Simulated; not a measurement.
# CsGdSe2, LDA +U with spin-orbit coupling: a self-consistent calculation at fixed positions

Program: an electronic-structure code (development build), plane waves with its own PAW datasets. The cell is a known structure type with other elements put in, then strained and with its atoms displaced. It was generated, and needn't be a real material.

## Input

Lengths are in Å, energies in eV and positions fractional. Keys for the starting density, mixing and convergence are left out.

```yaml
crystal:
  lattice:
    - [2.168514, 3.730288, 0.018302]
    - [-2.170219, 3.731273, 0.019019]
    - [-2.171048, 1.286021, 8.429441]
  atoms:
    - { symbol: Cs, position: [0.093304, 0.966841, 0.028396] }
    - { symbol: Gd, position: [0.538292, 0.014398, 0.521438], spin: 7, spin_axis: [-0.24674, 0.14616, 0.958] }
    - { symbol: Se, position: [0.256522, 0.584652, 0.688853] }
    - { symbol: Se, position: [0.813226, 0.490957, 0.269633] }
kpoints:
  mp_grid: { grid: [5, 5, 2], shift: [0.5, 0.5, 0.5] }
magnetization:
  noncollinear: true
  spin_orbit: true
scf:
  occupations: { method: fermi_dirac }
hamiltonian:
  pseudopotentials: { kind: paw_fr }
  xc: lda
  hubbard:
    projectors: all-electron-ortho-atomic
    sites: [{ species: Gd, l: f, u_eff: 2.74 }]
basis:
  ecutwfc: 420
```

## Result

- Free energy: -25418.4364 eV per cell, -6354.6091 eV per atom (its zero depends on the PAW datasets)
- Energy extrapolated to zero smearing: -25418.4360 eV per cell
- Valence electrons: 59
- k-points at the start of the run: 50
- Spin: spinor wavefunctions
- Total spin moment of the cell: about (-4.3, 2.6, 4.8) μB

Electrons near each atom are the smooth valence density's integral over a sphere (radii in Å: Cs 1.40, Gd 1.40, Se 1.40). The spheres may overlap, only waves up to 11 Å⁻¹ are summed, and the values aren't ionic charges. The spin moments are the program's own, under a smooth weight round each atom that overlaps its neighbours', so an atom can show some of a neighbour's spin and they needn't add up to the total.

| Atom | Electrons | Spin moment (x, y, z), μB |
|---|---|---|
| Cs 1 | 6.73 | 0.00, 0.00, 0.00 |
| Gd 2 | 15.53 | -4.13, 2.53, 4.55 |
| Se 3 | 15.10 | 0.01, -0.01, -0.01 |
| Se 4 | 14.99 | 0.02, -0.01, -0.02 |

Eigenvalues of the Hubbard occupation matrices (spin and orbital together):

- Gd 2 4f: 0.00 0.00 0.01 0.01 0.01 0.01 0.02 1.00 1.00 1.00 1.00 1.00 1.00 1.00

Long-wave Fourier components of the smooth valence density, as its integral over the cell times exp(-iG·r), in electrons:

| h k l | d, Å | Re | Im |
|---|---|---|---|
| 0 0 1 | 8.422 | -16.3 | -0.24 |
| 0 0 2 | 4.211 | -4.95 | -11.1 |
| 0 1 1 | 3.714 | -8.48 | 2.93 |
| 1 0 0 | 3.712 | -3.85 | -0.46 |
| 1 1 0 | 3.685 | -4.83 | 1.07 |
| 0 1 0 | 3.591 | -6.82 | 5.24 |
| 1 0 -1 | 3.590 | -7.27 | 5.43 |
| 1 1 1 | 3.588 | -8.78 | 0.26 |
| 0 1 2 | 3.233 | 36.2 | -3.82 |
| 1 0 1 | 3.231 | 33.5 | -8.21 |
| 1 1 -1 | 3.198 | 31.7 | -14.6 |
| 1 1 2 | 3.016 | 1.91 | 2.25 |
| 1 0 -2 | 3.005 | -1.15 | -4.30 |
| 0 1 -1 | 3.005 | 3.08 | -3.47 |

This state isn't known to be the ground state.
